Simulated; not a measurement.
# GaSb, r2SCAN: a self-consistent calculation at fixed positions

Program: an electronic-structure code (development build), plane waves with its own PAW datasets. The cell is a known structure type with other elements put in, then strained and with its atoms displaced. It was generated, and needn't be a real material.

## Input

Lengths are in Å, energies in eV and positions fractional. Keys for the starting density, mixing and convergence are left out.

```yaml
crystal:
  lattice:
    - [0.048721, 2.998512, 3.040491]
    - [3.003165, 0.036022, 3.053191]
    - [3.010456, 3.018502, 0.028731]
  atoms:
    - { symbol: Ga, position: [0.978888, 0.003628, 0.015586] }
    - { symbol: Sb, position: [0.244979, 0.237133, 0.270262] }
kpoints:
  mp_grid: { grid: [5, 5, 5], shift: [0.0, 0.0, 0.0] }
magnetization:
  spin_polarized: false
scf:
  occupations: { method: fermi_dirac }
  lower_state_search: "off"
hamiltonian:
  pseudopotentials: { kind: paw }
  xc: r2scan
basis:
  ecutwfc: 500
```

## Result

- Free energy: -10289.7189 eV per cell, -5144.8595 eV per atom (its zero depends on the PAW datasets)
- Energy extrapolated to zero smearing: -10289.7180 eV per cell
- Valence electrons: 28
- k-points at the start of the run: 63
- Spin: not polarised

Electrons near each atom are the smooth valence density's integral over a sphere (radii in Å: Ga 1.40, Sb 1.40). The spheres may overlap, only waves up to 11 Å⁻¹ are summed, and the values aren't ionic charges.

| Atom | Electrons |
|---|---|
| Ga 1 | 12.22 |
| Sb 2 | 13.35 |

Long-wave Fourier components of the smooth valence density, as its integral over the cell times exp(-iG·r), in electrons:

| h k l | d, Å | Re | Im |
|---|---|---|---|
| 1 1 1 | 3.510 | 9.99 | 10.2 |
| 0 0 1 | 3.466 | 8.48 | -10.8 |
| 0 1 0 | 3.454 | 10.6 | -10.1 |
| 1 0 0 | 3.434 | 9.97 | -8.60 |
| 1 1 0 | 3.032 | 0.15 | 0.00 |
| 1 0 1 | 2.990 | 0.22 | 1.16 |
| 0 1 1 | 2.982 | 0.14 | -0.67 |
| 1 2 1 | 2.141 | 13.6 | 0.34 |
| 2 1 1 | 2.135 | 13.5 | 1.16 |
| 1 1 2 | 2.131 | 13.5 | -1.51 |
| 0 1 -1 | 2.124 | 13.4 | 1.83 |
| 1 0 -1 | 2.112 | 13.1 | 2.63 |
| 1 -1 0 | 2.092 | 13.2 | 0.82 |
| 2 2 1 | 1.836 | 6.87 | -4.37 |

This state isn't known to be the ground state.
